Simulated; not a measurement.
# ErAs, a composed functional: a self-consistent calculation at fixed positions

Program: an electronic-structure code (development build), plane waves with its own PAW datasets. The cell matches entry 9008627 of the Crystallography Open Database, at 0.989 times its volume per atom.

## Input

Lengths are in Å, energies in eV and positions fractional. Keys for the starting density, mixing and convergence are left out.

```yaml
crystal:
  lattice:
    - [0.0, 2.855303, 2.855303]
    - [2.855303, 0.0, 2.855303]
    - [2.855303, 2.855303, 0.0]
  atoms:
    - { symbol: Er, position: [0.0, 0.0, 0.0], spin: 3.0 }
    - { symbol: As, position: [0.5, 0.5, 0.5] }
kpoints:
  mp_grid: { grid: [3, 3, 3], shift: [0, 0, 0] }
magnetization:
  spin_polarized: true
scf:
  occupations: { method: fermi_dirac }
hamiltonian:
  pseudopotentials: { kind: paw }
  xc:
    exchange: hjs_pbesol
    correlation: pbesol
    exx: { coeff: 0.161, omega: 0.227 }
basis:
  ecutwfc: 420
```

## Result

The hybrid ran on the mesh above. Its free energy and density were then corrected to a 6×6×6 mesh, by adding the change that a PBEsol run showed between the two meshes.

- Free energy: -16817.0289 eV per cell, -8408.5144 eV per atom (its zero depends on the PAW datasets)
- Valence electrons: 37
- Spin: collinear
- Total spin moment of the cell: about 3.1 μB

Electrons near each atom are the smooth valence density's integral over a sphere (radii in Å: Er 1.40, As 1.40). The spheres may overlap, only waves up to 11 Å⁻¹ are summed, and the values aren't ionic charges. The spin moments are the program's own, from other spheres that don't overlap.

| Atom | Electrons | Spin moment, μB |
|---|---|---|
| Er 1 | 19.79 | 3.02 |
| As 2 | 14.28 | -0.03 |

Long-wave Fourier components of the smooth valence density, as its integral over the cell times exp(-iG·r), in electrons:

| h k l | d, Å | Re | Im |
|---|---|---|---|
| 0 0 1 | 3.297 | 4.44 | 0.00 |
| 0 1 0 | 3.297 | 4.43 | 0.00 |
| 1 0 0 | 3.297 | 4.44 | 0.00 |
| 1 1 1 | 3.297 | 4.43 | 0.00 |
| 0 1 1 | 2.855 | 23.6 | 0.00 |
| 1 0 1 | 2.855 | 23.6 | 0.00 |
| 1 1 0 | 2.855 | 23.6 | 0.00 |
| 1 2 1 | 2.019 | 17.4 | 0.00 |
| 2 1 1 | 2.019 | 17.4 | 0.00 |
| 0 1 -1 | 2.019 | 17.4 | 0.00 |
| 1 0 -1 | 2.019 | 17.4 | 0.00 |
| 1 1 2 | 2.019 | 17.4 | 0.00 |
| 1 -1 0 | 2.019 | 17.4 | 0.00 |
| 0 1 2 | 1.722 | 2.32 | 0.00 |

This state isn't known to be the ground state. An open f shell has many self-consistent states, and a run often ends in a higher one.
